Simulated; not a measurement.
# S3K2Cr2, PBE: a self-consistent calculation at fixed positions

Program: an electronic-structure code (development build), plane waves with its own PAW datasets. The cell is a crystal's, with a point defect. It was generated, and needn't be a real material.

## Input

Lengths are in Å, energies in eV and positions fractional. Keys for the starting density, mixing and convergence are left out.

```yaml
crystal:
  lattice:
    - [5.25648, 3.025975, -0.016366]
    - [-1.777018, 3.069029, 0.002017]
    - [-0.00549, -2.044645, 7.041327]
  atoms:
    - { symbol: S, position: [0.127931, 0.440446, 0.830324] }
    - { symbol: S, position: [0.398357, 0.122649, 0.146539] }
    - { symbol: S, position: [0.913502, 0.628848, 0.199629] }
    - { symbol: K, position: [0.210873, 0.794239, 0.526204] }
    - { symbol: K, position: [0.766387, 0.233914, 0.5074] }
    - { symbol: Cr, position: [0.989622, 0.035885, 0.969523] }
    - { symbol: Cr, position: [0.487246, 0.514396, 0.979104] }
kpoints:
  mp_grid: { grid: [3, 5, 3], shift: [0.0, 0.0, 0.5] }
magnetization:
  spin_polarized: false
scf:
  occupations: { method: fermi_dirac }
  lower_state_search: "off"
hamiltonian:
  pseudopotentials: { kind: paw }
  xc: pbe
basis:
  ecutwfc: 420
```

## Result

- Free energy: -12537.9999 eV per cell, -1791.1428 eV per atom (its zero depends on the PAW datasets)
- Energy extrapolated to zero smearing: -12537.8178 eV per cell
- Valence electrons: 64
- k-points at the start of the run: 23
- Spin: not polarised

Electrons near each atom are the smooth valence density's integral over a sphere (radii in Å: S 1.32, K 1.40, Cr 1.40). The spheres may overlap, only waves up to 11 Å⁻¹ are summed, and the values aren't ionic charges.

| Atom | Electrons |
|---|---|
| S 1 | 5.66 |
| S 2 | 5.45 |
| S 3 | 5.34 |
| K 4 | 7.96 |
| K 5 | 7.91 |
| Cr 6 | 13.41 |
| Cr 7 | 13.42 |

Long-wave Fourier components of the smooth valence density, as its integral over the cell times exp(-iG·r), in electrons:

| h k l | d, Å | Re | Im |
|---|---|---|---|
| 0 0 1 | 7.040 | 17.2 | 1.20 |
| 1 0 0 | 5.999 | 6.35 | -3.88 |
| 1 0 -1 | 4.939 | -5.70 | -5.79 |
| 1 0 1 | 4.266 | 1.42 | 0.10 |
| 0 0 2 | 3.520 | 24.8 | 1.78 |
| 0 1 0 | 3.440 | -1.03 | -2.64 |
| 0 1 -1 | 3.438 | -4.34 | -0.82 |
| 1 0 -2 | 3.252 | -0.88 | -2.70 |
| 1 -1 0 | 3.035 | 6.83 | 0.02 |
| 1 1 -1 | 3.027 | 4.43 | -6.91 |
| 2 0 0 | 2.999 | 11.0 | 3.56 |
| 1 -1 1 | 2.940 | 19.1 | 6.46 |
| 1 1 0 | 2.936 | 20.9 | 0.42 |
| 2 0 -1 | 2.919 | 21.6 | 4.68 |

This state isn't known to be the ground state.
